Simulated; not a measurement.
# CuPdP2O7, PBE: a self-consistent calculation at fixed positions

Program: an electronic-structure code (development build), plane waves with its own PAW datasets. The cell is a known structure type with other elements put in, at an estimated volume, with no exact symmetry. It was generated, and needn't be a real material.

## Input

Lengths are in Å, energies in eV and positions fractional. Keys for the starting density, mixing and convergence are left out.

```yaml
crystal:
  lattice:
    - [1.732851, -4.21092, 0.0]
    - [2.647211, 2.105749, 4.187138]
    - [-2.623935, -2.105171, 4.187138]
  atoms:
    - { symbol: Cu, position: [0.7229, 0.9193, 0.5309] }
    - { symbol: Pd, position: [0.7262, 0.2909, 0.905] }
    - { symbol: P, position: [0.312, 0.403, 0.425] }
    - { symbol: P, position: [0.134, 0.809, 0.019] }
    - { symbol: O, position: [0.005, 0.249, 0.598] }
    - { symbol: O, position: [0.481, 0.265, 0.261] }
    - { symbol: O, position: [0.507, 0.54, 0.583] }
    - { symbol: O, position: [0.222, 0.533, 0.15] }
    - { symbol: O, position: [0.447, 0.995, 0.846] }
    - { symbol: O, position: [0.963, 0.659, 0.87] }
    - { symbol: O, position: [0.94, 0.973, 0.145] }
kpoints:
  mp_grid: { grid: [4, 4, 4], shift: [0.5, 0.0, 0.5] }
magnetization:
  spin_polarized: false
scf:
  occupations: { method: gaussian, width: 0.0762 }
  lower_state_search: "off"
hamiltonian:
  pseudopotentials: { kind: paw }
  xc: pbe
basis:
  ecutwfc: 420
```

## Result

- Free energy: -19077.5801 eV per cell, -1734.3255 eV per atom (its zero depends on the PAW datasets)
- Energy extrapolated to zero smearing: -19077.5653 eV per cell
- Valence electrons: 89
- k-points at the start of the run: 32
- Spin: not polarised

Electrons near each atom are the smooth valence density's integral over a sphere (radii in Å: Cu 1.40, Pd 1.40, P 1.39, O 0.95). The spheres may overlap, only waves up to 11 Å⁻¹ are summed, and the values aren't ionic charges.

| Atom | Electrons |
|---|---|
| Cu 1 | 18.39 |
| Pd 2 | 17.52 |
| P 3 | 9.73 |
| P 4 | 9.36 |
| O 5 | 5.94 |
| O 6 | 5.99 |
| O 7 | 5.86 |
| O 8 | 5.94 |
| O 9 | 5.87 |
| O 10 | 5.97 |
| O 11 | 5.86 |

Long-wave Fourier components of the smooth valence density, as its integral over the cell times exp(-iG·r), in electrons:

| h k l | d, Å | Re | Im |
|---|---|---|---|
| 0 1 0 | 5.130 | 6.30 | -7.96 |
| 0 0 1 | 5.117 | -0.02 | 10.1 |
| 1 0 0 | 4.372 | -3.39 | 21.5 |
| 0 1 1 | 4.187 | -7.45 | -5.62 |
| 1 -1 0 | 3.762 | -3.23 | 9.37 |
| 1 0 1 | 3.762 | -6.14 | -6.87 |
| 0 1 -1 | 3.239 | -9.15 | -8.86 |
| 1 -1 1 | 3.041 | -20.2 | -35.2 |
| 1 1 1 | 3.026 | 25.9 | -5.20 |
| 1 -1 -1 | 3.021 | -22.0 | -13.2 |
| 1 1 0 | 3.015 | 4.08 | 19.2 |
| 1 0 -1 | 3.010 | 19.0 | -5.48 |
| 0 2 1 | 2.566 | -9.90 | -12.3 |
| 0 2 0 | 2.565 | 3.20 | 13.2 |

This state isn't known to be the ground state.
